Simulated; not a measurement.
# SmCuB3, a composed functional: a self-consistent calculation at fixed positions

Program: an electronic-structure code (development build), plane waves with its own PAW datasets. The cell is a known structure type with other elements put in, at an estimated volume. It was generated, and needn't be a real material.

## Input

Lengths are in Å, energies in eV and positions fractional. Keys for the starting density, mixing and convergence are left out.

```yaml
crystal:
  lattice:
    - [0.0, 3.582536, 0.0]
    - [3.582536, 0.0, 0.0]
    - [1.791268, 1.791268, -4.563128]
  atoms:
    - { symbol: Sm, position: [0.1483, 0.1483, 0.7034] }
    - { symbol: Cu, position: [0.52047, 0.52047, 0.95906] }
    - { symbol: B, position: [0.89813, 0.39813, 0.20374] }
    - { symbol: B, position: [0.39813, 0.89813, 0.20374] }
    - { symbol: B, position: [0.74362, 0.74362, 0.51276] }
kpoints:
  mp_grid: { grid: [5, 5, 4], shift: [0.5, 0.5, 0.5] }
magnetization:
  spin_polarized: false
scf:
  occupations: { method: fermi_dirac }
  lower_state_search: "off"
hamiltonian:
  pseudopotentials: { kind: paw }
  xc: { exchange: slater, correlation: pbe }
basis:
  ecutwfc: 420
```

## Result

- Free energy: -14934.5004 eV per cell, -2986.9001 eV per atom (its zero depends on the PAW datasets)
- Energy extrapolated to zero smearing: -14934.1437 eV per cell
- Valence electrons: 44
- k-points at the start of the run: 30
- Spin: not polarised

Electrons near each atom are the smooth valence density's integral over a sphere (radii in Å: Sm 1.40, Cu 1.40, B 1.15). The spheres may overlap, only waves up to 11 Å⁻¹ are summed, and the values aren't ionic charges.

| Atom | Electrons |
|---|---|
| Sm 1 | 13.89 |
| Cu 2 | 19.43 |
| B 3 | 2.50 |
| B 4 | 2.50 |
| B 5 | 2.58 |

Long-wave Fourier components of the smooth valence density, as its integral over the cell times exp(-iG·r), in electrons:

| h k l | d, Å | Re | Im |
|---|---|---|---|
| 0 0 1 | 4.563 | 11.8 | 11.9 |
| 0 1 0 | 3.335 | -9.46 | -4.17 |
| 0 1 1 | 3.335 | -9.46 | 4.17 |
| 1 0 0 | 3.335 | -9.46 | -4.17 |
| 1 0 1 | 3.335 | -9.46 | 4.17 |
| 1 1 1 | 2.533 | 19.4 | 0.00 |
| 1 -1 0 | 2.533 | 19.4 | 0.00 |
| 0 1 2 | 2.319 | -17.4 | -1.86 |
| 0 1 -1 | 2.319 | -17.4 | 1.86 |
| 1 0 2 | 2.319 | -17.4 | -1.86 |
| 1 0 -1 | 2.319 | -17.4 | 1.86 |
| 0 0 2 | 2.282 | 5.35 | 1.79 |
| 1 1 0 | 2.215 | 9.07 | -9.93 |
| 1 1 2 | 2.215 | 9.07 | 9.93 |

This state isn't known to be the ground state.
